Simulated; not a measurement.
# Lu2Sb4Cu2, PBE0: a self-consistent calculation at fixed positions

Program: an electronic-structure code (development build), plane waves with its own PAW datasets. The cell is a known structure type with other elements put in, at an estimated volume. It was generated, and needn't be a real material.

## Input

Lengths are in Å, energies in eV and positions fractional. Keys for the starting density, mixing and convergence are left out.

```yaml
crystal:
  lattice:
    - [4.03082048, 0.0, 0.0]
    - [0.0, 4.03082048, 0.0]
    - [0.0, 0.0, 10.22253695]
  atoms:
    - { symbol: Lu, position: [0.25, 0.25, 0.23673] }
    - { symbol: Lu, position: [0.75, 0.75, 0.76327] }
    - { symbol: Sb, position: [0.75, 0.25, 0.0] }
    - { symbol: Sb, position: [0.25, 0.75, 0.0] }
    - { symbol: Sb, position: [0.75, 0.75, 0.33681] }
    - { symbol: Sb, position: [0.25, 0.25, 0.66319] }
    - { symbol: Cu, position: [0.75, 0.25, 0.5] }
    - { symbol: Cu, position: [0.25, 0.75, 0.5] }
kpoints:
  mp_grid: { grid: [3, 3, 1], shift: [0, 0, 0] }
magnetization:
  spin_polarized: false
scf:
  occupations: { method: fermi_dirac }
hamiltonian:
  pseudopotentials: { kind: paw }
  xc: pbe0
basis:
  ecutwfc: 420
```

## Result

The hybrid ran on the mesh above. Its free energy and density were then corrected to a 5×5×2 mesh, by adding the change that a PBE run showed between the two meshes.

- Free energy: -68664.7703 eV per cell, -8583.0963 eV per atom (its zero depends on the PAW datasets)
- Valence electrons: 148
- k-points at the start of the run: 3
- Spin: not polarised

Electrons near each atom are the smooth valence density's integral over a sphere (radii in Å: Lu 1.40, Sb 1.40, Cu 1.40). The spheres may overlap, only waves up to 11 Å⁻¹ are summed, and the values aren't ionic charges.

| Atom | Electrons |
|---|---|
| Lu 1 | 22.85 |
| Lu 2 | 22.85 |
| Sb 3 | 13.31 |
| Sb 4 | 13.31 |
| Sb 5 | 13.46 |
| Sb 6 | 13.46 |
| Cu 7 | 18.58 |
| Cu 8 | 18.58 |

Long-wave Fourier components of the smooth valence density, as its integral over the cell times exp(-iG·r), in electrons:

| h k l | d, Å | Re | Im |
|---|---|---|---|
| 0 0 1 | 10.223 | -19.4 | 0.00 |
| 0 0 2 | 5.111 | 5.11 | 0.00 |
| 0 1 1 | 3.750 | -20.2 | 0.00 |
| 0 1 -1 | 3.750 | 20.2 | 0.00 |
| 1 0 1 | 3.750 | -20.2 | 0.00 |
| 1 0 -1 | 3.750 | 20.2 | 0.00 |
| 0 0 3 | 3.408 | -0.83 | 0.00 |
| 0 1 2 | 3.165 | -22.4 | 0.00 |
| 0 1 -2 | 3.165 | 22.4 | 0.00 |
| 1 0 2 | 3.165 | -22.4 | 0.00 |
| 1 0 -2 | 3.165 | 22.4 | 0.00 |
| 1 1 0 | 2.850 | -4.62 | 0.00 |
| 1 -1 0 | 2.850 | 4.62 | 0.00 |
| 1 1 1 | 2.745 | -5.72 | 0.00 |

This state isn't known to be the ground state.
